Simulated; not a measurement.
# EuCrTe2, r2SCAN +U: a self-consistent calculation at fixed positions

Program: an electronic-structure code (development build), plane waves with its own PAW datasets. The cell is a known structure type with other elements put in, at an estimated volume. It was generated, and needn't be a real material.

## Input

Lengths are in Å, energies in eV and positions fractional. Keys for the starting density, mixing and convergence are left out.

```yaml
crystal:
  lattice:
    - [4.10978635, 0.0, 0.0]
    - [-2.05489267, 3.55918685, 0.0]
    - [-2.05489267, 1.18639562, 7.46004539]
  atoms:
    - { symbol: Eu, position: [0.5, 0.5, 0.5] }
    - { symbol: Cr, position: [0.0, 0.0, 0.0] }
    - { symbol: Te, position: [0.2667, 0.7333, 0.8001] }
    - { symbol: Te, position: [0.7333, 0.2667, 0.1999] }
kpoints:
  mp_grid: { grid: [5, 5, 3], shift: [0.5, 0.5, 0.5] }
magnetization:
  spin_polarized: false
scf:
  occupations: { method: fermi_dirac }
hamiltonian:
  pseudopotentials: { kind: paw }
  xc: r2scan
  hubbard:
    projectors: all-electron-ortho-atomic
    sites:
      - { species: Cr, l: d, u: 2.69, j: 0.78 }
      - { species: Eu, l: f, u: 4.13, j: 0.72 }
basis:
  ecutwfc: 500
```

## Result

- Free energy: -26145.3164 eV per cell, -6536.3291 eV per atom (its zero depends on the PAW datasets)
- Energy extrapolated to zero smearing: -26145.2256 eV per cell
- Valence electrons: 63
- k-points at the start of the run: 38 (the crystal's symmetry wasn't imposed)
- Spin: not polarised

Electrons near each atom are the smooth valence density's integral over a sphere (radii in Å: Eu 1.40, Cr 1.40, Te 1.40). The spheres may overlap, only waves up to 11 Å⁻¹ are summed, and the values aren't ionic charges.

| Atom | Electrons |
|---|---|
| Eu 1 | 14.64 |
| Cr 2 | 13.04 |
| Te 3 | 14.26 |
| Te 4 | 14.26 |

Eigenvalues of the Hubbard occupation matrices (for one spin):

- Eu 1 4f: 0.00 0.00 0.00 0.26 1.00 1.00 1.00
- Cr 2 3d: 0.20 0.21 0.22 0.95 0.96

Long-wave Fourier components of the smooth valence density, as its integral over the cell times exp(-iG·r), in electrons:

| h k l | d, Å | Re | Im |
|---|---|---|---|
| 0 0 1 | 7.460 | 6.89 | 0.00 |
| 0 0 2 | 3.730 | 3.82 | 0.00 |
| 0 1 0 | 3.515 | -2.79 | 0.00 |
| 1 0 0 | 3.515 | -2.79 | 0.00 |
| 1 -1 -1 | 3.515 | -2.77 | 0.00 |
| 0 1 1 | 3.392 | 0.29 | 0.00 |
| 1 0 -1 | 3.392 | 0.28 | 0.00 |
| 1 -1 0 | 3.392 | 0.29 | 0.00 |
| 0 1 -1 | 3.003 | 36.2 | 0.00 |
| 1 0 1 | 3.003 | 36.2 | 0.00 |
| 1 -1 -2 | 3.003 | 36.2 | 0.00 |
| 0 1 2 | 2.786 | -8.85 | 0.00 |
| 1 0 -2 | 2.786 | -8.83 | 0.00 |
| 1 -1 1 | 2.786 | -8.78 | 0.00 |

This state isn't known to be the ground state.
